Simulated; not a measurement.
# NbN6Li2, r2SCAN: a self-consistent calculation at fixed positions

Program: an electronic-structure code (development build), plane waves with its own PAW datasets. The cell is a known structure type with other elements put in, at an estimated volume. It was generated, and needn't be a real material.

## Input

Lengths are in Å, energies in eV and positions fractional. Keys for the starting density, mixing and convergence are left out.

```yaml
crystal:
  lattice:
    - [2.35418, 4.077558, 0.0]
    - [-2.35418, 4.077558, 0.0]
    - [0.0, 0.0, 4.379948]
  atoms:
    - { symbol: Nb, position: [0.0, 0.0, 0.0] }
    - { symbol: "N", position: [0.329, 0.671, 0.259] }
    - { symbol: "N", position: [0.0, 0.329, 0.259] }
    - { symbol: "N", position: [0.671, 0.0, 0.259] }
    - { symbol: "N", position: [0.0, 0.671, 0.741] }
    - { symbol: "N", position: [0.671, 0.329, 0.741] }
    - { symbol: "N", position: [0.329, 0.0, 0.741] }
    - { symbol: Li, position: [0.3333, 0.3334, 0.5] }
    - { symbol: Li, position: [0.6667, 0.6666, 0.5] }
kpoints:
  mp_grid: { grid: [5, 5, 4], shift: [0.0, 0.0, 0.5] }
magnetization:
  spin_polarized: false
scf:
  occupations: { method: fermi_dirac }
  lower_state_search: "off"
hamiltonian:
  pseudopotentials: { kind: paw }
  xc: r2scan
basis:
  ecutwfc: 500
```

## Result

- Free energy: -7265.7756 eV per cell, -807.3084 eV per atom (its zero depends on the PAW datasets)
- Energy extrapolated to zero smearing: -7265.6607 eV per cell
- Valence electrons: 49
- k-points at the start of the run: 30
- Spin: not polarised

Electrons near each atom are the smooth valence density's integral over a sphere (radii in Å: Nb 1.40, N 1.02, Li 1.40). The spheres may overlap, only waves up to 11 Å⁻¹ are summed, and the values aren't ionic charges.

| Atom | Electrons |
|---|---|
| Nb 1 | 12.96 |
| N 2 | 4.57 |
| N 3 | 4.57 |
| N 4 | 4.57 |
| N 5 | 4.57 |
| N 6 | 4.57 |
| N 7 | 4.57 |
| Li 8 | 4.94 |
| Li 9 | 4.94 |

Long-wave Fourier components of the smooth valence density, as its integral over the cell times exp(-iG·r), in electrons:

| h k l | d, Å | Re | Im |
|---|---|---|---|
| 0 0 1 | 4.380 | 3.14 | 0.00 |
| 0 1 0 | 4.078 | 6.87 | 0.00 |
| 1 0 0 | 4.078 | 6.87 | 0.00 |
| 1 1 0 | 4.078 | 6.87 | 0.00 |
| 0 1 1 | 2.985 | 8.67 | 0.00 |
| 0 1 -1 | 2.985 | 8.67 | 0.00 |
| 1 0 1 | 2.985 | 8.67 | 0.00 |
| 1 0 -1 | 2.985 | 8.67 | 0.00 |
| 1 1 1 | 2.985 | 8.67 | 0.00 |
| 1 1 -1 | 2.985 | 8.67 | 0.00 |
| 1 -1 0 | 2.354 | 0.70 | 0.00 |
| 1 2 0 | 2.354 | 0.70 | 0.00 |
| 2 1 0 | 2.354 | 0.70 | 0.00 |
| 0 0 2 | 2.190 | -6.14 | 0.00 |

This state isn't known to be the ground state.
